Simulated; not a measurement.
# Sr3S3As, PBE: a self-consistent calculation at fixed positions

Program: an electronic-structure code (development build), plane waves with its own PAW datasets. The cell is a known structure type with other elements put in, then strained and with its atoms displaced. It was generated, and needn't be a real material.

## Input

Lengths are in Å, energies in eV and positions fractional. Keys for the starting density, mixing and convergence are left out.

```yaml
crystal:
  lattice:
    - [4.940871, 2.797972, 2.336347]
    - [-4.978241, 2.824381, 2.382515]
    - [0.004187, -5.633441, 2.37278]
  atoms:
    - { symbol: Sr, position: [0.211458, 0.204746, 0.598356] }
    - { symbol: Sr, position: [0.588033, 0.210363, 0.202545] }
    - { symbol: Sr, position: [0.209171, 0.588541, 0.207841] }
    - { symbol: S, position: [0.657361, 0.658006, 0.035223] }
    - { symbol: S, position: [0.048913, 0.652095, 0.66198] }
    - { symbol: S, position: [0.661299, 0.038904, 0.665784] }
    - { symbol: As, position: [0.746157, 0.753552, 0.74383] }
kpoints:
  mp_grid: { grid: [4, 4, 4], shift: [0.0, 0.5, 0.5] }
magnetization:
  spin_polarized: false
scf:
  occupations: { method: fermi_dirac }
  lower_state_search: "off"
hamiltonian:
  pseudopotentials: { kind: paw }
  xc: pbe
basis:
  ecutwfc: 420
```

## Result

- Free energy: -18200.4734 eV per cell, -2600.0676 eV per atom (its zero depends on the PAW datasets)
- Energy extrapolated to zero smearing: -18200.4219 eV per cell
- Valence electrons: 63
- k-points at the start of the run: 32
- Spin: not polarised

Electrons near each atom are the smooth valence density's integral over a sphere (radii in Å: Sr 1.40, S 1.32, As 1.40). The spheres may overlap, only waves up to 11 Å⁻¹ are summed, and the values aren't ionic charges.

| Atom | Electrons |
|---|---|
| Sr 1 | 8.01 |
| Sr 2 | 8.00 |
| Sr 3 | 8.00 |
| S 4 | 5.41 |
| S 5 | 5.35 |
| S 6 | 5.46 |
| As 7 | 14.49 |

Long-wave Fourier components of the smooth valence density, as its integral over the cell times exp(-iG·r), in electrons:

| h k l | d, Å | Re | Im |
|---|---|---|---|
| 0 1 0 | 5.482 | -2.98 | 9.29 |
| 0 0 1 | 5.439 | -2.79 | 10.1 |
| 1 0 0 | 5.428 | -3.64 | 8.99 |
| 1 -1 0 | 4.959 | 7.29 | 0.66 |
| 0 1 -1 | 4.907 | 7.22 | -1.35 |
| 1 0 -1 | 4.885 | 7.00 | 0.02 |
| 1 -1 -1 | 3.671 | -0.35 | -16.9 |
| 1 -1 1 | 3.658 | -1.73 | 16.7 |
| 1 1 -1 | 3.623 | -0.42 | 17.2 |
| 0 1 1 | 3.285 | -14.8 | 9.77 |
| 1 0 1 | 3.269 | -14.9 | 9.47 |
| 1 1 0 | 3.265 | -14.8 | 10.0 |
| 1 -2 0 | 2.963 | 5.05 | -8.65 |
| 0 2 -1 | 2.939 | 3.50 | 8.52 |

This state isn't known to be the ground state.
